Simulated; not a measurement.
# Au2Br6Pb2, r2SCAN: a self-consistent calculation at fixed positions

Program: an electronic-structure code (development build), plane waves with its own PAW datasets. The cell is a known structure type with other elements put in, at an estimated volume. It was generated, and needn't be a real material.

## Input

Lengths are in Å, energies in eV and positions fractional. Keys for the starting density, mixing and convergence are left out.

```yaml
crystal:
  lattice:
    - [0.0, 7.412652, 0.0]
    - [7.412652, 0.0, 0.0]
    - [3.706326, 3.706326, -5.401428]
  atoms:
    - { symbol: Au, position: [0.0, 0.0, 0.0] }
    - { symbol: Au, position: [0.5, 0.5, 0.0] }
    - { symbol: Br, position: [0.222, 0.222, 0.0] }
    - { symbol: Br, position: [0.222, 0.778, 0.0] }
    - { symbol: Br, position: [0.778, 0.778, 0.0] }
    - { symbol: Br, position: [0.778, 0.222, 0.0] }
    - { symbol: Br, position: [0.7122, 0.7122, 0.5756] }
    - { symbol: Br, position: [0.2878, 0.2878, 0.4244] }
    - { symbol: Pb, position: [0.75, 0.25, 0.5] }
    - { symbol: Pb, position: [0.25, 0.75, 0.5] }
kpoints:
  mp_grid: { grid: [3, 3, 4], shift: [0.0, 0.0, 0.0] }
magnetization:
  spin_polarized: false
scf:
  occupations: { method: gaussian, width: 0.1243 }
  lower_state_search: "off"
hamiltonian:
  pseudopotentials: { kind: paw }
  xc: r2scan
basis:
  ecutwfc: 500
```

## Result

- Free energy: -66926.4855 eV per cell, -6692.6485 eV per atom (its zero depends on the PAW datasets)
- Energy extrapolated to zero smearing: -66926.4460 eV per cell
- Valence electrons: 108
- k-points at the start of the run: 14
- Spin: not polarised

Electrons near each atom are the smooth valence density's integral over a sphere (radii in Å: Au 1.40, Br 1.40, Pb 1.40). The spheres may overlap, only waves up to 11 Å⁻¹ are summed, and the values aren't ionic charges.

| Atom | Electrons |
|---|---|
| Au 1 | 18.34 |
| Au 2 | 18.10 |
| Br 3 | 6.24 |
| Br 4 | 6.24 |
| Br 5 | 6.24 |
| Br 6 | 6.24 |
| Br 7 | 6.24 |
| Br 8 | 6.24 |
| Pb 9 | 11.68 |
| Pb 10 | 11.68 |

Long-wave Fourier components of the smooth valence density, as its integral over the cell times exp(-iG·r), in electrons:

| h k l | d, Å | Re | Im |
|---|---|---|---|
| 0 1 0 | 6.112 | 1.23 | 0.00 |
| 0 1 1 | 6.112 | 1.23 | 0.00 |
| 1 0 0 | 6.112 | 1.23 | 0.00 |
| 1 0 1 | 6.112 | 1.23 | 0.00 |
| 0 0 1 | 5.401 | 22.2 | 0.00 |
| 1 1 1 | 5.242 | 21.4 | 0.00 |
| 1 -1 0 | 5.242 | 21.4 | 0.00 |
| 1 1 0 | 3.762 | 38.7 | 0.00 |
| 1 1 2 | 3.762 | 38.7 | 0.00 |
| 1 -1 1 | 3.762 | 38.7 | 0.00 |
| 1 -1 -1 | 3.762 | 38.7 | 0.00 |
| 0 2 1 | 3.706 | 38.0 | 0.00 |
| 2 0 1 | 3.706 | 38.0 | 0.00 |
| 0 1 2 | 3.239 | 6.42 | 0.00 |

This state isn't known to be the ground state.
